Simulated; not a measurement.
# Ga4YZn2, PBE with spin-orbit coupling: a self-consistent calculation at fixed positions

Program: an electronic-structure code (development build), plane waves with its own PAW datasets. The cell is a known structure type with other elements put in, then strained and with its atoms displaced. It was generated, and needn't be a real material.

## Input

Lengths are in Å, energies in eV and positions fractional. Keys for the starting density, mixing and convergence are left out.

```yaml
crystal:
  lattice:
    - [0.001889, 0.007571, 5.212143]
    - [3.298421, -3.283283, 2.602499]
    - [3.275349, 3.262099, -2.600124]
  atoms:
    - { symbol: Ga, position: [0.317787, 0.007586, 0.632659] }
    - { symbol: Ga, position: [0.295171, 0.384602, 0.97948] }
    - { symbol: Ga, position: [0.715654, 0.97531, 0.410601] }
    - { symbol: Ga, position: [0.723552, 0.586484, 0.990929] }
    - { symbol: "Y", position: [0.004702, 0.984476, 0.006268] }
    - { symbol: Zn, position: [0.740739, 0.50677, 0.521941] }
    - { symbol: Zn, position: [0.245822, 0.502557, 0.498046] }
kpoints:
  mp_grid: { grid: [5, 4, 4], shift: [0.0, 0.5, 0.5] }
magnetization:
  noncollinear: true
  spin_orbit: true
scf:
  occupations: { method: fermi_dirac, width: 0.0197 }
hamiltonian:
  pseudopotentials: { kind: paw_fr }
  xc: pbe
basis:
  ecutwfc: 420
```

## Result

- Free energy: -25620.0974 eV per cell, -3660.0139 eV per atom (its zero depends on the PAW datasets)
- Energy extrapolated to zero smearing: -25620.0950 eV per cell
- Valence electrons: 87
- k-points at the start of the run: 40
- Spin: spinor wavefunctions, with every site's spin moment under 0.01 μB

Electrons near each atom are the smooth valence density's integral over a sphere (radii in Å: Ga 1.40, Y 1.40, Zn 1.40). The spheres may overlap, only waves up to 11 Å⁻¹ are summed, and the values aren't ionic charges.

| Atom | Electrons |
|---|---|
| Ga 1 | 12.32 |
| Ga 2 | 12.34 |
| Ga 3 | 12.23 |
| Ga 4 | 12.33 |
| Y 5 | 9.05 |
| Zn 6 | 11.49 |
| Zn 7 | 11.46 |

Long-wave Fourier components of the smooth valence density, as its integral over the cell times exp(-iG·r), in electrons:

| h k l | d, Å | Re | Im |
|---|---|---|---|
| 0 1 0 | 4.656 | -8.36 | 0.92 |
| 0 0 1 | 4.626 | -7.27 | 5.28 |
| 1 1 0 | 4.086 | -9.80 | 0.67 |
| 1 0 0 | 4.085 | -4.46 | 0.76 |
| 1 0 -1 | 4.083 | -4.21 | 0.84 |
| 1 1 -1 | 4.073 | -7.78 | 0.64 |
| 0 1 1 | 3.287 | -4.65 | -2.91 |
| 0 1 -1 | 3.276 | -7.91 | -1.58 |
| 2 1 -1 | 2.606 | 22.3 | -3.81 |
| 1 -1 -1 | 2.565 | 7.54 | -3.52 |
| 1 2 0 | 2.564 | 10.2 | 2.44 |
| 1 -1 0 | 2.563 | 13.5 | -1.81 |
| 1 2 -1 | 2.558 | 16.2 | 0.94 |
| 1 1 1 | 2.557 | 12.8 | -3.60 |

This state isn't known to be the ground state.
